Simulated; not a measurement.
# DyC2Ni, r2SCAN: a self-consistent calculation at fixed positions

Program: an electronic-structure code (development build), plane waves with its own PAW datasets. The cell is strained, with displaced atoms. It was generated, and needn't be a real material.

## Input

Lengths are in Å, energies in eV and positions fractional. Keys for the starting density, mixing and convergence are left out.

```yaml
crystal:
  lattice:
    - [-3.495806, 0.004613, 0.028413]
    - [-0.021154, -2.203621, 3.010685]
    - [-0.026985, 2.224486, 3.026253]
  atoms:
    - { symbol: Dy, position: [0.983096, 0.026665, 0.028306] }
    - { symbol: C, position: [0.521784, 0.118534, 0.436004] }
    - { symbol: C, position: [0.485727, 0.501781, 0.115351] }
    - { symbol: Ni, position: [0.502391, 0.616703, 0.617926] }
kpoints:
  mp_grid: { grid: [5, 5, 5], shift: [0.5, 0.5, 0.0] }
magnetization:
  spin_polarized: true
scf:
  occupations: { method: fermi_dirac, width: 0.1244 }
hamiltonian:
  pseudopotentials: { kind: paw }
  xc: r2scan
basis:
  ecutwfc: 500
```

## Result

- Free energy: -16967.2681 eV per cell, -4241.8170 eV per atom (its zero depends on the PAW datasets)
- Energy extrapolated to zero smearing: -16967.2192 eV per cell
- Valence electrons: 46
- k-points at the start of the run: 63
- Spin: collinear
- Total spin moment of the cell: about 4.9 μB

Electrons near each atom are the smooth valence density's integral over a sphere (radii in Å: Dy 1.40, C 1.06, Ni 1.38). The spheres may overlap, only waves up to 11 Å⁻¹ are summed, and the values aren't ionic charges. The spin moments are the program's own, from other spheres that don't overlap.

| Atom | Electrons | Spin moment, μB |
|---|---|---|
| Dy 1 | 17.96 | 4.82 |
| C 2 | 4.08 | -0.01 |
| C 3 | 4.08 | -0.01 |
| Ni 4 | 18.77 | 0.02 |

Long-wave Fourier components of the smooth valence density, as its integral over the cell times exp(-iG·r), in electrons:

| h k l | d, Å | Re | Im |
|---|---|---|---|
| 0 0 1 | 3.582 | 2.57 | 4.54 |
| 0 1 0 | 3.559 | 2.26 | 5.68 |
| 1 0 0 | 3.495 | -6.06 | 1.84 |
| 0 1 1 | 3.018 | 9.12 | -15.5 |
| 1 0 1 | 2.516 | 20.1 | -7.70 |
| 1 1 0 | 2.503 | 20.5 | -7.48 |
| 1 0 -1 | 2.487 | 19.8 | 8.90 |
| 1 -1 0 | 2.485 | 19.9 | 10.2 |
| 1 1 1 | 2.303 | 11.5 | 7.55 |
| 1 -1 -1 | 2.266 | 10.2 | -5.74 |
| 0 1 -1 | 2.214 | 19.0 | 0.62 |
| 1 -1 1 | 1.873 | -0.61 | 1.24 |
| 1 1 -1 | 1.868 | -1.04 | 0.71 |
| 0 1 2 | 1.837 | 13.2 | 4.97 |

This state isn't known to be the ground state. An open f shell has many self-consistent states, and a run often ends in a higher one.
